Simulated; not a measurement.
# Cs2AuInS8, r2SCAN: a self-consistent calculation at fixed positions

Program: an electronic-structure code (development build), plane waves with its own PAW datasets. The cell is a crystal's, with a point defect. It was generated, and needn't be a real material.

## Input

Lengths are in Å, energies in eV and positions fractional. Keys for the starting density, mixing and convergence are left out.

```yaml
crystal:
  lattice:
    - [5.611017, 0.034136, -0.063872]
    - [-2.557487, 6.885792, 0.219558]
    - [-1.264367, -2.770084, 8.799016]
  atoms:
    - { symbol: Cs, position: [0.382468, 0.628247, 0.281558] }
    - { symbol: Cs, position: [0.578782, 0.321098, 0.727015] }
    - { symbol: Au, position: [0.269993, 0.010855, 0.005826] }
    - { symbol: In, position: [0.738002, 8.1e-05, 0.966095] }
    - { symbol: S, position: [0.994343, 0.058174, 0.812581] }
    - { symbol: S, position: [0.027077, 0.933176, 0.181694] }
    - { symbol: S, position: [0.650558, 0.284877, 0.121628] }
    - { symbol: S, position: [0.299507, 0.728945, 0.864651] }
    - { symbol: S, position: [0.137845, 0.208268, 0.375131] }
    - { symbol: S, position: [0.919696, 0.841521, 0.639651] }
    - { symbol: S, position: [0.70463, 0.229303, 0.328035] }
    - { symbol: S, position: [0.231653, 0.743818, 0.635668] }
kpoints:
  mp_grid: { grid: [4, 3, 2], shift: [0.5, 0.5, 0.5] }
magnetization:
  spin_polarized: false
scf:
  occupations: { method: fermi_dirac, width: 0.0107 }
  lower_state_search: "off"
hamiltonian:
  pseudopotentials: { kind: paw }
  xc: r2scan
basis:
  ecutwfc: 500
```

## Result

- Free energy: -37394.7683 eV per cell, -3116.2307 eV per atom (its zero depends on the PAW datasets)
- Energy extrapolated to zero smearing: -37394.7661 eV per cell
- Valence electrons: 98
- k-points at the start of the run: 12
- Spin: not polarised

Electrons near each atom are the smooth valence density's integral over a sphere (radii in Å: Cs 1.40, Au 1.40, In 1.40, S 1.32). The spheres may overlap, only waves up to 11 Å⁻¹ are summed, and the values aren't ionic charges.

| Atom | Electrons |
|---|---|
| Cs 1 | 6.68 |
| Cs 2 | 6.68 |
| Au 3 | 18.40 |
| In 4 | 11.82 |
| S 5 | 6.01 |
| S 6 | 5.40 |
| S 7 | 5.62 |
| S 8 | 5.56 |
| S 9 | 5.20 |
| S 10 | 5.75 |
| S 11 | 5.35 |
| S 12 | 5.45 |

Long-wave Fourier components of the smooth valence density, as its integral over the cell times exp(-iG·r), in electrons:

| h k l | d, Å | Re | Im |
|---|---|---|---|
| 0 0 1 | 8.857 | 25.2 | 1.80 |
| 0 1 0 | 6.641 | 32.6 | -2.78 |
| 0 1 -1 | 6.187 | 36.1 | -5.65 |
| 1 0 0 | 5.122 | -1.22 | -9.27 |
| 1 -1 0 | 5.119 | -1.84 | -8.87 |
| 1 0 -1 | 4.974 | -3.31 | -6.08 |
| 0 1 1 | 4.729 | 19.0 | 2.40 |
| 1 -1 -1 | 4.483 | -6.52 | -6.27 |
| 0 0 2 | 4.428 | 4.63 | 2.77 |
| 1 -1 1 | 4.383 | -0.65 | -6.98 |
| 0 1 -2 | 4.261 | 16.9 | -1.60 |
| 1 0 1 | 4.038 | -5.29 | -1.52 |
| 1 0 -2 | 3.829 | -1.31 | -4.36 |
| 1 1 -1 | 3.617 | 5.55 | -6.52 |

This state isn't known to be the ground state.
